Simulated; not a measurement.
# AuOK3, Hartree-Fock: a self-consistent calculation at fixed positions

Program: an electronic-structure code (development build), plane waves with its own PAW datasets. The cell is strained, with displaced atoms. It was generated, and needn't be a real material.

## Input

Lengths are in Å, energies in eV and positions fractional. Keys for the starting density, mixing and convergence are left out.

```yaml
crystal:
  lattice:
    - [5.308801, -0.028734, -0.387164]
    - [-0.028734, 5.28087, 0.060922]
    - [-0.387164, 0.060922, 5.150387]
  atoms:
    - { symbol: Au, position: [0.014974, 0.020196, 0.019807] }
    - { symbol: O, position: [0.479368, 0.476806, 0.493607] }
    - { symbol: K, position: [0.486339, 0.478549, 0.999877] }
    - { symbol: K, position: [0.014687, 0.513274, 0.513606] }
    - { symbol: K, position: [0.470377, 0.012821, 0.482756] }
kpoints:
  mp_grid: { grid: [2, 2, 2], shift: [0, 0, 0] }
magnetization:
  spin_polarized: false
scf:
  occupations: { method: methfessel_paxton, width: 0.0169 }
hamiltonian:
  pseudopotentials: { kind: paw }
  xc: hf
basis:
  ecutwfc: 420
```

## Result

The hybrid ran on the mesh above. Its free energy and density were then corrected to a 4×4×4 mesh, by adding the change that a PBE run showed between the two meshes.

- Free energy: -18143.5347 eV per cell, -3628.7069 eV per atom (its zero depends on the PAW datasets)
- Valence electrons: 52
- k-points at the start of the run: 8
- Spin: not polarised

Electrons near each atom are the smooth valence density's integral over a sphere (radii in Å: Au 1.40, O 0.95, K 1.40). The spheres may overlap, only waves up to 11 Å⁻¹ are summed, and the values aren't ionic charges.

| Atom | Electrons |
|---|---|
| Au 1 | 17.87 |
| O 2 | 5.69 |
| K 3 | 7.88 |
| K 4 | 7.87 |
| K 5 | 7.89 |

Long-wave Fourier components of the smooth valence density, as the integral over the cell of the density times exp(-iG·r), in electrons:

| h k l | d, Å | Re | Im |
|---|---|---|---|
| 0 1 0 | 5.280 | 3.07 | -3.86 |
| 1 0 0 | 5.265 | 3.15 | -4.88 |
| 0 0 1 | 5.108 | 2.96 | -2.39 |
| 1 0 -1 | 3.969 | 14.0 | 0.91 |
| 1 -1 0 | 3.744 | 13.7 | -1.46 |
| 1 1 0 | 3.713 | 12.9 | 0.11 |
| 0 1 1 | 3.712 | 12.9 | -4.46 |
| 0 1 -1 | 3.631 | 13.4 | 0.84 |
| 1 0 1 | 3.423 | 12.2 | 0.14 |
| 1 -1 -1 | 3.209 | 23.5 | 3.22 |
| 1 1 -1 | 3.138 | 23.2 | -1.63 |
| 1 1 1 | 2.885 | 20.7 | -4.42 |
| 1 -1 1 | 2.860 | 21.0 | -0.07 |
| 0 2 0 | 2.640 | 27.3 | -1.64 |

This state isn't known to be the ground state.
